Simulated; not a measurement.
# Ta2S9SrBa3, a composed functional: a self-consistent calculation at fixed positions

Program: an electronic-structure code (development build), plane waves with its own PAW datasets. The cell is a known structure type with other elements put in, at an estimated volume. It was generated, and needn't be a real material.

## Input

Lengths are in Å, energies in eV and positions fractional. Keys for the starting density, mixing and convergence are left out.

```yaml
crystal:
  lattice:
    - [3.355512, 5.811916, 0.0]
    - [-3.355512, 5.811916, 0.0]
    - [0.0, 0.0, 8.425437]
  atoms:
    - { symbol: Ta, position: [0.3333, 0.3334, 0.1667] }
    - { symbol: Ta, position: [0.6667, 0.6666, 0.8333] }
    - { symbol: S, position: [0.1667, 0.6666, 0.3333] }
    - { symbol: S, position: [0.1667, 0.1667, 0.3333] }
    - { symbol: S, position: [0.6666, 0.1667, 0.3333] }
    - { symbol: S, position: [0.8333, 0.3334, 0.6667] }
    - { symbol: S, position: [0.3334, 0.8333, 0.6667] }
    - { symbol: S, position: [0.8333, 0.8333, 0.6667] }
    - { symbol: Sr, position: [0.0, 0.0, 0.5] }
    - { symbol: Ba, position: [0.0, 0.0, 0.0] }
    - { symbol: S, position: [0.5, 0.5, 0.0] }
    - { symbol: S, position: [0.0, 0.5, 0.0] }
    - { symbol: S, position: [0.5, 0.0, 0.0] }
    - { symbol: Ba, position: [0.3333, 0.3334, 0.6667] }
    - { symbol: Ba, position: [0.6667, 0.6666, 0.3333] }
kpoints:
  mp_grid: { grid: [3, 3, 2], shift: [0.0, 0.0, 0.0] }
magnetization:
  spin_polarized: false
scf:
  occupations: { method: fermi_dirac }
  lower_state_search: "off"
hamiltonian:
  pseudopotentials: { kind: paw }
  xc: { exchange: r2scan, correlation: pbe }
basis:
  ecutwfc: 500
```

## Result

- Free energy: -49506.8448 eV per cell, -3300.4563 eV per atom (its zero depends on the PAW datasets)
- Energy extrapolated to zero smearing: -49506.8168 eV per cell
- Valence electrons: 120
- k-points at the start of the run: 8
- Spin: not polarised

Electrons near each atom are the smooth valence density's integral over a sphere (radii in Å: Ta 1.40, S 1.32, Sr 1.40, Ba 1.40). The spheres may overlap, only waves up to 11 Å⁻¹ are summed, and the values aren't ionic charges.

| Atom | Electrons |
|---|---|
| Ta 1 | 11.31 |
| Ta 2 | 11.31 |
| S 3 | 5.60 |
| S 4 | 5.60 |
| S 5 | 5.60 |
| S 6 | 5.60 |
| S 7 | 5.60 |
| S 8 | 5.60 |
| Sr 9 | 8.95 |
| Ba 10 | 7.32 |
| S 11 | 5.62 |
| S 12 | 5.62 |
| S 13 | 5.62 |
| Ba 14 | 7.32 |
| Ba 15 | 7.32 |

Long-wave Fourier components of the smooth valence density, as its integral over the cell times exp(-iG·r), in electrons:

| h k l | d, Å | Re | Im |
|---|---|---|---|
| 0 0 1 | 8.425 | 2.62 | 0.00 |
| 0 1 0 | 5.812 | -2.51 | 0.00 |
| 1 0 0 | 5.812 | -2.49 | 0.00 |
| 1 1 0 | 5.812 | -2.49 | 0.00 |
| 0 1 1 | 4.784 | -21.0 | 0.00 |
| 0 1 -1 | 4.784 | 2.46 | 0.00 |
| 1 0 1 | 4.784 | -21.0 | 0.00 |
| 1 0 -1 | 4.784 | 2.47 | 0.00 |
| 1 1 1 | 4.784 | 2.47 | 0.00 |
| 1 1 -1 | 4.784 | -21.0 | 0.00 |
| 0 0 2 | 4.213 | -2.54 | 0.00 |
| 0 1 2 | 3.411 | -1.85 | 0.00 |
| 0 1 -2 | 3.411 | 22.8 | 0.00 |
| 1 0 2 | 3.411 | -1.87 | 0.00 |

This state isn't known to be the ground state.
